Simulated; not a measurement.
# Cu4O8Cr4, PBE +U: a self-consistent calculation at fixed positions

Program: an electronic-structure code (development build), plane waves with its own PAW datasets. The cell is strained, with displaced atoms. It was generated, and needn't be a real material.

## Input

Lengths are in Å, energies in eV and positions fractional. Keys for the starting density, mixing and convergence are left out.

```yaml
crystal:
  lattice:
    - [4.625335, 2.56559, -0.052587]
    - [-2.915983, 4.840934, 0.039447]
    - [2.93046, -1.561624, 5.824458]
  atoms:
    - { symbol: Cu, position: [0.00323, 0.010197, 0.016462] }
    - { symbol: Cu, position: [0.010717, 0.502792, 0.017767] }
    - { symbol: Cu, position: [0.492144, 0.247489, 0.993046] }
    - { symbol: Cu, position: [0.504098, 0.757663, 0.009413] }
    - { symbol: O, position: [0.411815, 0.406375, 0.328309] }
    - { symbol: O, position: [0.409363, 0.924626, 0.332412] }
    - { symbol: O, position: [0.870379, 0.172613, 0.336806] }
    - { symbol: O, position: [0.890784, 0.685919, 0.327999] }
    - { symbol: O, position: [0.096893, 0.337103, 0.666276] }
    - { symbol: O, position: [0.080837, 0.842474, 0.683615] }
    - { symbol: O, position: [0.600224, 0.096338, 0.678308] }
    - { symbol: O, position: [0.605214, 0.594833, 0.696813] }
    - { symbol: Cr, position: [0.993707, 0.994514, 0.509241] }
    - { symbol: Cr, position: [0.009623, 0.495775, 0.495075] }
    - { symbol: Cr, position: [0.506174, 0.255295, 0.504933] }
    - { symbol: Cr, position: [0.526179, 0.768642, 0.517224] }
kpoints:
  mp_grid: { grid: [4, 4, 3], shift: [0.0, 0.5, 0.5] }
magnetization:
  spin_polarized: true
scf:
  occupations: { method: fermi_dirac }
hamiltonian:
  pseudopotentials: { kind: paw }
  xc: pbe
  hubbard:
    projectors: all-electron-ortho-atomic
    sites:
      - { species: Cr, l: d, u_eff: 6.21 }
      - { species: Cu, l: d, u_eff: 3.19 }
basis:
  ecutwfc: 420
```

## Result

- Free energy: -44536.4450 eV per cell, -2783.5278 eV per atom (its zero depends on the PAW datasets)
- Energy extrapolated to zero smearing: -44536.4450 eV per cell
- Valence electrons: 180
- k-points at the start of the run: 24
- Spin: collinear
- Total spin moment of the cell: about 6.0 μB

Electrons near each atom are the smooth valence density's integral over a sphere (radii in Å: Cu 1.40, O 0.95, Cr 1.40). The spheres may overlap, only waves up to 11 Å⁻¹ are summed, and the values aren't ionic charges. The spin moments are the program's own, from other spheres that don't overlap.

| Atom | Electrons | Spin moment, μB |
|---|---|---|
| Cu 1 | 18.70 | 0.00 |
| Cu 2 | 18.68 | 0.00 |
| Cu 3 | 18.77 | 0.01 |
| Cu 4 | 18.90 | 0.01 |
| O 5 | 5.76 | -0.03 |
| O 6 | 5.78 | -0.02 |
| O 7 | 5.83 | -0.05 |
| O 8 | 5.87 | 0.01 |
| O 9 | 5.79 | -0.06 |
| O 10 | 5.79 | 0.00 |
| O 11 | 5.89 | -0.03 |
| O 12 | 5.79 | -0.02 |
| Cr 13 | 14.41 | 2.33 |
| Cr 14 | 14.13 | 2.41 |
| Cr 15 | 14.56 | 2.37 |
| Cr 16 | 14.19 | -2.30 |

Long-wave Fourier components of the smooth valence density, as its integral over the cell times exp(-iG·r), in electrons:

| h k l | d, Å | Re | Im |
|---|---|---|---|
| 0 0 1 | 5.861 | 0.68 | -1.23 |
| 0 1 0 | 5.114 | 2.89 | -1.30 |
| 1 0 0 | 5.089 | -0.63 | 2.63 |
| 0 1 -1 | 5.062 | -1.01 | -0.37 |
| 1 0 1 | 4.491 | -0.59 | -7.76 |
| 1 -1 1 | 3.895 | 0.95 | 2.35 |
| 1 1 0 | 3.768 | -4.68 | 3.04 |
| 1 -1 0 | 3.465 | 1.12 | 1.47 |
| 1 0 -1 | 3.412 | -0.64 | -1.26 |
| 1 1 -1 | 3.345 | 0.36 | -3.20 |
| 0 1 1 | 3.233 | -0.25 | 1.00 |
| 0 1 -2 | 3.194 | -1.92 | -0.77 |
| 1 -1 2 | 3.060 | 4.74 | 2.11 |
| 1 1 1 | 3.019 | 0.50 | -1.26 |

This state isn't known to be the ground state.
